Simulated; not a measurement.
# Se4Cl4Hg6, PBE: a self-consistent calculation at fixed positions

Program: an electronic-structure code (development build), plane waves with its own PAW datasets. The cell is strained, with displaced atoms. It was generated, and needn't be a real material.

## Input

Lengths are in Å, energies in eV and positions fractional. Keys for the starting density, mixing and convergence are left out.

```yaml
crystal:
  lattice:
    - [-4.619577, 4.507064, 4.781348]
    - [4.359073, -4.554739, 4.568519]
    - [4.825215, 4.760376, -4.829023]
  atoms:
    - { symbol: Se, position: [0.547113, 0.51417, 0.527046] }
    - { symbol: Se, position: [0.501719, 0.019953, 0.949418] }
    - { symbol: Se, position: [0.994841, 0.490678, 0.006371] }
    - { symbol: Se, position: [0.018745, 0.97054, 0.507993] }
    - { symbol: Cl, position: [0.048597, 0.087121, 0.045883] }
    - { symbol: Cl, position: [0.537317, 0.017125, 0.504509] }
    - { symbol: Cl, position: [0.461286, 0.474818, 0.978207] }
    - { symbol: Cl, position: [0.994302, 0.464547, 0.492922] }
    - { symbol: Hg, position: [0.238436, 0.55301, 0.303724] }
    - { symbol: Hg, position: [0.711638, 0.895954, 0.183469] }
    - { symbol: Hg, position: [0.283955, 0.269539, 0.586365] }
    - { symbol: Hg, position: [0.197535, 0.748277, 0.920947] }
    - { symbol: Hg, position: [0.546221, 0.322216, 0.275307] }
    - { symbol: Hg, position: [0.930927, 0.163262, 0.734817] }
kpoints:
  mp_grid: { grid: [3, 3, 3], shift: [0.5, 0.0, 0.5] }
magnetization:
  spin_polarized: false
scf:
  occupations: { method: fermi_dirac }
  lower_state_search: "off"
hamiltonian:
  pseudopotentials: { kind: paw }
  xc: pbe
basis:
  ecutwfc: 420
```

## Result

- Free energy: -109078.1680 eV per cell, -7791.2977 eV per atom (its zero depends on the PAW datasets)
- Energy extrapolated to zero smearing: -109078.1678 eV per cell
- Valence electrons: 212
- k-points at the start of the run: 14
- Spin: not polarised

Electrons near each atom are the smooth valence density's integral over a sphere (radii in Å: Se 1.40, Cl 1.28, Hg 1.40). The spheres may overlap, only waves up to 11 Å⁻¹ are summed, and the values aren't ionic charges.

| Atom | Electrons |
|---|---|
| Se 1 | 15.46 |
| Se 2 | 14.85 |
| Se 3 | 15.18 |
| Se 4 | 15.20 |
| Cl 5 | 6.17 |
| Cl 6 | 6.16 |
| Cl 7 | 6.19 |
| Cl 8 | 6.15 |
| Hg 9 | 18.61 |
| Hg 10 | 18.44 |
| Hg 11 | 18.64 |
| Hg 12 | 18.49 |
| Hg 13 | 18.84 |
| Hg 14 | 18.66 |

Long-wave Fourier components of the smooth valence density, as its integral over the cell times exp(-iG·r), in electrons:

| h k l | d, Å | Re | Im |
|---|---|---|---|
| 1 0 -1 | 6.732 | -5.69 | -22.2 |
| 0 0 1 | 6.663 | -3.59 | -9.18 |
| 0 1 -1 | 6.603 | -3.22 | 8.65 |
| 1 0 0 | 6.548 | -1.20 | -20.7 |
| 1 -1 0 | 6.375 | 4.82 | 20.8 |
| 0 1 0 | 6.366 | -4.52 | -19.2 |
| 1 1 -1 | 4.669 | -54.1 | -7.96 |
| 1 -1 1 | 4.630 | -53.3 | 3.32 |
| 1 -1 -1 | 4.583 | -54.1 | 5.60 |
| 1 1 -2 | 3.910 | -5.30 | -42.7 |
| 1 0 -2 | 3.897 | -13.4 | -15.7 |
| 0 1 -2 | 3.885 | 17.3 | 25.9 |
| 2 0 -1 | 3.828 | 24.3 | -19.0 |
| 1 0 1 | 3.790 | 16.1 | 26.1 |

This state isn't known to be the ground state.
